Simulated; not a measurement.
# Cu2K2O4, PBE0: a self-consistent calculation at fixed positions

Program: an electronic-structure code (development build), plane waves with its own PAW datasets. The cell is strained, with displaced atoms. It was generated, and needn't be a real material.

## Input

Lengths are in Å, energies in eV and positions fractional. Keys for the starting density, mixing and convergence are left out.

```yaml
crystal:
  lattice:
    - [4.342365, 0.010787, -0.000903]
    - [2.15676, -5.956988, -0.028234]
    - [0.001118, -0.025728, -5.392428]
  atoms:
    - { symbol: Cu, position: [0.002727, 0.99513, 0.745829] }
    - { symbol: Cu, position: [0.989265, 0.012497, 0.251799] }
    - { symbol: K, position: [0.291669, 0.388044, 0.755948] }
    - { symbol: K, position: [0.685013, 0.610981, 0.26465] }
    - { symbol: O, position: [0.12357, 0.798784, 0.002024] }
    - { symbol: O, position: [0.887787, 0.218411, 0.497475] }
    - { symbol: O, position: [0.892931, 0.214194, 0.993676] }
    - { symbol: O, position: [0.109009, 0.789759, 0.500889] }
kpoints:
  mp_grid: { grid: [3, 2, 2], shift: [0, 0, 0] }
magnetization:
  spin_polarized: false
scf:
  occupations: { method: fermi_dirac }
hamiltonian:
  pseudopotentials: { kind: paw }
  xc: pbe0
basis:
  ecutwfc: 420
```

## Result

The hybrid ran on the mesh above. Its free energy and density were then corrected to a 5×3×4 mesh, by adding the change that a PBE run showed between the two meshes.

- Free energy: -18592.9124 eV per cell, -2324.1140 eV per atom (its zero depends on the PAW datasets)
- Valence electrons: 80
- k-points at the start of the run: 8
- Spin: not polarised

Electrons near each atom are the smooth valence density's integral over a sphere (radii in Å: Cu 1.40, K 1.40, O 0.95). The spheres may overlap, only waves up to 11 Å⁻¹ are summed, and the values aren't ionic charges.

| Atom | Electrons |
|---|---|
| Cu 1 | 19.78 |
| Cu 2 | 19.73 |
| K 3 | 7.86 |
| K 4 | 7.86 |
| O 5 | 5.65 |
| O 6 | 5.66 |
| O 7 | 5.64 |
| O 8 | 5.66 |

Long-wave Fourier components of the smooth valence density, as the integral over the cell of the density times exp(-iG·r), in electrons:

| h k l | d, Å | Re | Im |
|---|---|---|---|
| 0 1 0 | 5.962 | 28.8 | -1.06 |
| 0 0 1 | 5.392 | -1.05 | 0.12 |
| 1 0 0 | 4.087 | 43.8 | 0.17 |
| 1 1 0 | 4.074 | 44.7 | -1.26 |
| 0 1 1 | 4.018 | 6.59 | -0.51 |
| 0 1 -1 | 3.981 | -6.38 | -0.62 |
| 1 0 -1 | 3.261 | -12.1 | -1.94 |
| 1 1 1 | 3.256 | -10.6 | -0.68 |
| 1 0 1 | 3.253 | 10.8 | -0.27 |
| 1 1 -1 | 3.245 | 10.2 | 0.76 |
| 0 2 0 | 2.981 | 14.1 | -0.29 |
| 1 -1 0 | 2.939 | 28.8 | 1.88 |
| 1 2 0 | 2.925 | 30.5 | 0.54 |
| 0 0 2 | 2.696 | -19.5 | 1.09 |

This state isn't known to be the ground state.
